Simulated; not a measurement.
# ErMo6S8, r2SCAN: a self-consistent calculation at fixed positions

Program: an electronic-structure code (development build), plane waves with its own PAW datasets. The cell is a known structure type with other elements put in, at an estimated volume. It was generated, and needn't be a real material.

## Input

Lengths are in Å, energies in eV and positions fractional. Keys for the starting density, mixing and convergence are left out.

```yaml
crystal:
  lattice:
    - [4.539589, 2.62093, 3.769319]
    - [-4.539589, 2.62093, 3.769319]
    - [0.0, -5.24187, 3.769319]
  atoms:
    - { symbol: Er, position: [0.0, 0.0, 0.0] }
    - { symbol: Mo, position: [0.42039, 0.22306, 0.56021] }
    - { symbol: Mo, position: [0.56021, 0.42039, 0.22306] }
    - { symbol: Mo, position: [0.22306, 0.56021, 0.42039] }
    - { symbol: Mo, position: [0.57961, 0.77694, 0.43979] }
    - { symbol: Mo, position: [0.43979, 0.57961, 0.77694] }
    - { symbol: Mo, position: [0.77694, 0.43979, 0.57961] }
    - { symbol: S, position: [0.1274, 0.3688, 0.7536] }
    - { symbol: S, position: [0.7536, 0.1274, 0.3688] }
    - { symbol: S, position: [0.3688, 0.7536, 0.1274] }
    - { symbol: S, position: [0.8726, 0.6312, 0.2464] }
    - { symbol: S, position: [0.2464, 0.8726, 0.6312] }
    - { symbol: S, position: [0.6312, 0.2464, 0.8726] }
    - { symbol: S, position: [0.2377, 0.2377, 0.2377] }
    - { symbol: S, position: [0.7623, 0.7623, 0.7623] }
kpoints:
  mp_grid: { grid: [3, 3, 3], shift: [0.0, 0.0, 0.0] }
magnetization:
  spin_polarized: false
scf:
  occupations: { method: gaussian, width: 0.016 }
  lower_state_search: standard
hamiltonian:
  pseudopotentials: { kind: paw }
  xc: r2scan
basis:
  ecutwfc: 500
```

## Result

- Free energy: -49164.2919 eV per cell, -3277.6195 eV per atom (its zero depends on the PAW datasets)
- Energy extrapolated to zero smearing: -49164.2899 eV per cell
- Valence electrons: 154
- k-points at the start of the run: 6
- Spin: not polarised

Electrons near each atom are the smooth valence density's integral over a sphere (radii in Å: Er 1.40, Mo 1.40, S 1.32). The spheres may overlap, only waves up to 11 Å⁻¹ are summed, and the values aren't ionic charges.

| Atom | Electrons |
|---|---|
| Er 1 | 19.90 |
| Mo 2 | 12.97 |
| Mo 3 | 12.97 |
| Mo 4 | 12.97 |
| Mo 5 | 12.97 |
| Mo 6 | 12.97 |
| Mo 7 | 12.97 |
| S 8 | 5.55 |
| S 9 | 5.55 |
| S 10 | 5.55 |
| S 11 | 5.55 |
| S 12 | 5.55 |
| S 13 | 5.55 |
| S 14 | 5.62 |
| S 15 | 5.62 |

Long-wave Fourier components of the smooth valence density, as its integral over the cell times exp(-iG·r), in electrons:

| h k l | d, Å | Re | Im |
|---|---|---|---|
| 0 1 0 | 6.456 | -19.0 | 0.00 |
| 1 0 0 | 6.456 | -19.0 | 0.00 |
| 0 0 1 | 6.456 | -19.0 | 0.00 |
| 0 1 1 | 4.590 | 25.6 | 0.00 |
| 1 0 1 | 4.590 | 25.6 | 0.00 |
| 1 1 0 | 4.590 | 25.6 | 0.00 |
| 1 0 -1 | 4.540 | 24.0 | 0.00 |
| 1 -1 0 | 4.540 | 24.0 | 0.00 |
| 0 1 -1 | 4.540 | 24.0 | 0.00 |
| 1 1 1 | 3.769 | 30.5 | 0.00 |
| 1 -1 -1 | 3.713 | 21.1 | 0.00 |
| 1 1 -1 | 3.713 | 21.1 | 0.00 |
| 1 -1 1 | 3.713 | 21.1 | 0.00 |
| 0 2 0 | 3.228 | 8.20 | 0.00 |

This state isn't known to be the ground state.
